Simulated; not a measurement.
# Na4B4, a composed functional: a self-consistent calculation at fixed positions

Program: an electronic-structure code (development build), plane waves with its own PAW datasets. The cell is a known structure type with other elements put in, at an estimated volume, with no exact symmetry. It was generated, and needn't be a real material.

## Input

Lengths are in Å, energies in eV and positions fractional. Keys for the starting density, mixing and convergence are left out.

```yaml
crystal:
  lattice:
    - [4.54213917, 0.19957369, 0.00879399]
    - [0.19870388, 4.53511911, -0.03303373]
    - [2.15642528, 0.05832995, 5.01922362]
  atoms:
    - { symbol: Na, position: [0.21013, 0.847418, 0.105189] }
    - { symbol: Na, position: [0.307488, 0.361067, 0.401608] }
    - { symbol: Na, position: [0.816812, 0.142198, 0.90584] }
    - { symbol: Na, position: [0.720385, 0.66843, 0.58974] }
    - { symbol: B, position: [0.19862, 0.841941, 0.608943] }
    - { symbol: B, position: [0.294073, 0.355973, 0.898557] }
    - { symbol: B, position: [0.785625, 0.129038, 0.4092] }
    - { symbol: B, position: [0.716575, 0.645627, 0.11564] }
kpoints:
  mp_grid: { grid: [4, 4, 4], shift: [0.5, 0.0, 0.5] }
magnetization:
  spin_polarized: false
scf:
  occupations: { method: fermi_dirac }
  lower_state_search: "off"
hamiltonian:
  pseudopotentials: { kind: paw }
  xc:
    exchange: { pbe: { weight: 1.0, kappa: 1.225, mu: 0.1116 } }
    correlation: pbe
basis:
  ecutwfc: 420
```

## Result

- Free energy: -6484.4969 eV per cell, -810.5621 eV per atom (its zero depends on the PAW datasets)
- Energy extrapolated to zero smearing: -6484.4513 eV per cell
- Valence electrons: 48
- k-points at the start of the run: 32
- Spin: not polarised

Electrons near each atom are the smooth valence density's integral over a sphere (radii in Å: Na 1.40, B 1.15). The spheres may overlap, only waves up to 11 Å⁻¹ are summed, and the values aren't ionic charges.

| Atom | Electrons |
|---|---|
| Na 1 | 8.77 |
| Na 2 | 8.72 |
| Na 3 | 8.77 |
| Na 4 | 8.75 |
| B 5 | 2.25 |
| B 6 | 2.20 |
| B 7 | 2.23 |
| B 8 | 2.22 |

Long-wave Fourier components of the smooth valence density, as its integral over the cell times exp(-iG·r), in electrons:

| h k l | d, Å | Re | Im |
|---|---|---|---|
| 0 0 1 | 5.015 | -0.47 | -0.75 |
| 0 1 0 | 4.522 | 0.55 | 1.37 |
| 1 0 0 | 4.158 | 0.95 | 0.03 |
| 1 0 1 | 4.097 | -5.86 | 0.66 |
| 0 1 -1 | 3.383 | 9.97 | -1.70 |
| 0 1 1 | 3.334 | 10.6 | -0.15 |
| 1 1 0 | 3.201 | 5.39 | 1.32 |
| 1 1 1 | 3.152 | 16.7 | -2.59 |
| 1 -1 0 | 2.937 | 6.08 | 0.91 |
| 1 -1 1 | 2.931 | -16.7 | 1.29 |
| 1 0 -1 | 2.716 | 16.7 | -1.81 |
| 1 0 2 | 2.664 | 0.11 | 1.07 |
| 0 0 2 | 2.507 | 9.34 | -0.13 |
| 1 1 -1 | 2.397 | 11.1 | -0.74 |

This state isn't known to be the ground state.
